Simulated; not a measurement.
# Sn6Yb2, PBE: a self-consistent calculation at fixed positions

Program: an electronic-structure code (development build), plane waves with its own PAW datasets. The cell is strained, with displaced atoms. It was generated, and needn't be a real material.

## Input

Lengths are in Å, energies in eV and positions fractional. Keys for the starting density, mixing and convergence are left out.

```yaml
crystal:
  lattice:
    - [4.749343, 0.003703, -4.638174]
    - [0.054818, 4.757046, 0.051116]
    - [4.70041, 0.105934, 4.589242]
  atoms:
    - { symbol: Sn, position: [0.261763, 0.611662, 0.67478] }
    - { symbol: Sn, position: [0.767692, 0.577342, 0.267372] }
    - { symbol: Sn, position: [0.962595, 0.035452, 0.480801] }
    - { symbol: Sn, position: [0.473873, 0.978062, 0.015386] }
    - { symbol: Sn, position: [0.258582, 0.517961, 0.217995] }
    - { symbol: Sn, position: [0.782697, 0.436957, 0.688148] }
    - { symbol: Yb, position: [0.048272, 0.037721, 0.004132] }
    - { symbol: Yb, position: [0.473748, 0.985476, 0.498782] }
kpoints:
  mp_grid: { grid: [3, 4, 3], shift: [0.5, 0.0, 0.0] }
magnetization:
  spin_polarized: false
scf:
  occupations: { method: fermi_dirac }
  lower_state_search: "off"
hamiltonian:
  pseudopotentials: { kind: paw }
  xc: pbe
basis:
  ecutwfc: 420
```

## Result

- Free energy: -63735.7845 eV per cell, -7966.9731 eV per atom (its zero depends on the PAW datasets)
- Energy extrapolated to zero smearing: -63735.7141 eV per cell
- Valence electrons: 132
- k-points at the start of the run: 19
- Spin: not polarised

Electrons near each atom are the smooth valence density's integral over a sphere (radii in Å: Sn 1.40, Yb 1.40). The spheres may overlap, only waves up to 11 Å⁻¹ are summed, and the values aren't ionic charges.

| Atom | Electrons |
|---|---|
| Sn 1 | 12.38 |
| Sn 2 | 12.29 |
| Sn 3 | 12.37 |
| Sn 4 | 12.28 |
| Sn 5 | 12.30 |
| Sn 6 | 12.32 |
| Yb 7 | 22.10 |
| Yb 8 | 22.24 |

Long-wave Fourier components of the smooth valence density, as its integral over the cell times exp(-iG·r), in electrons:

| h k l | d, Å | Re | Im |
|---|---|---|---|
| 1 0 0 | 6.637 | 1.38 | -9.56 |
| 0 0 1 | 6.565 | -9.05 | -5.32 |
| 0 1 0 | 4.755 | 22.1 | 5.41 |
| 1 0 1 | 4.724 | 16.8 | -9.35 |
| 1 0 -1 | 4.613 | 17.0 | -9.43 |
| 0 1 1 | 3.911 | 8.86 | -4.01 |
| 1 1 0 | 3.866 | 3.25 | -18.3 |
| 1 -1 0 | 3.864 | -9.34 | 1.96 |
| 0 1 -1 | 3.794 | 2.22 | -4.74 |
| 1 1 1 | 3.391 | 15.0 | 5.92 |
| 1 -1 -1 | 3.348 | 20.5 | 10.6 |
| 2 0 0 | 3.318 | 12.6 | 10.3 |
| 1 -1 1 | 3.313 | 23.0 | -14.3 |
| 0 0 2 | 3.283 | 23.6 | -15.1 |

This state isn't known to be the ground state.
